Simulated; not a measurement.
# MoCdSr2Se6, PBE: a self-consistent calculation at fixed positions

Program: an electronic-structure code (development build), plane waves with its own PAW datasets. The cell is a known structure type with other elements put in, at an estimated volume. It was generated, and needn't be a real material.

## Input

Lengths are in Å, energies in eV and positions fractional. Keys for the starting density, mixing and convergence are left out.

```yaml
crystal:
  lattice:
    - [0.0, 4.969119, 4.969119]
    - [4.969119, 0.0, 4.969119]
    - [4.969119, 4.969119, 0.0]
  atoms:
    - { symbol: Mo, position: [0.0, 0.0, 0.0] }
    - { symbol: Cd, position: [0.5, 0.5, 0.5] }
    - { symbol: Sr, position: [0.25, 0.25, 0.25] }
    - { symbol: Sr, position: [0.75, 0.75, 0.75] }
    - { symbol: Se, position: [0.75, 0.25, 0.25] }
    - { symbol: Se, position: [0.25, 0.75, 0.25] }
    - { symbol: Se, position: [0.25, 0.75, 0.75] }
    - { symbol: Se, position: [0.75, 0.25, 0.75] }
    - { symbol: Se, position: [0.25, 0.25, 0.75] }
    - { symbol: Se, position: [0.75, 0.75, 0.25] }
kpoints:
  mp_grid: { grid: [3, 3, 3], shift: [0.0, 0.0, 0.0] }
magnetization:
  spin_polarized: false
scf:
  occupations: { method: gaussian, width: 0.2977 }
  lower_state_search: "off"
hamiltonian:
  pseudopotentials: { kind: paw }
  xc: pbe
basis:
  ecutwfc: 420
```

## Result

- Free energy: -53119.2374 eV per cell, -5311.9237 eV per atom (its zero depends on the PAW datasets)
- Energy extrapolated to zero smearing: -53119.0469 eV per cell
- Valence electrons: 150
- k-points at the start of the run: 4
- Spin: not polarised

Electrons near each atom are the smooth valence density's integral over a sphere (radii in Å: Mo 1.40, Cd 1.40, Sr 1.40, Se 1.40). The spheres may overlap, only waves up to 11 Å⁻¹ are summed, and the values aren't ionic charges.

| Atom | Electrons |
|---|---|
| Mo 1 | 12.68 |
| Cd 2 | 19.14 |
| Sr 3 | 7.92 |
| Sr 4 | 7.92 |
| Se 5 | 15.16 |
| Se 6 | 15.16 |
| Se 7 | 15.16 |
| Se 8 | 15.16 |
| Se 9 | 15.16 |
| Se 10 | 15.16 |

Long-wave Fourier components of the smooth valence density, as its integral over the cell times exp(-iG·r), in electrons:

| h k l | d, Å | Re | Im |
|---|---|---|---|
| 0 0 1 | 5.738 | -6.01 | 0.00 |
| 0 1 0 | 5.738 | -6.01 | 0.00 |
| 1 0 0 | 5.738 | -6.01 | 0.00 |
| 1 1 1 | 5.738 | -6.01 | 0.00 |
| 0 1 1 | 4.969 | 41.3 | 0.00 |
| 1 0 1 | 4.969 | 41.3 | 0.00 |
| 1 1 0 | 4.969 | 41.3 | 0.00 |
| 0 1 -1 | 3.514 | 10.3 | 0.00 |
| 1 0 -1 | 3.514 | 10.3 | 0.00 |
| 1 1 2 | 3.514 | 10.3 | 0.00 |
| 1 2 1 | 3.514 | 10.3 | 0.00 |
| 1 -1 0 | 3.514 | 10.3 | 0.00 |
| 2 1 1 | 3.514 | 10.3 | 0.00 |
| 0 1 2 | 2.997 | -5.78 | 0.00 |

This state isn't known to be the ground state.
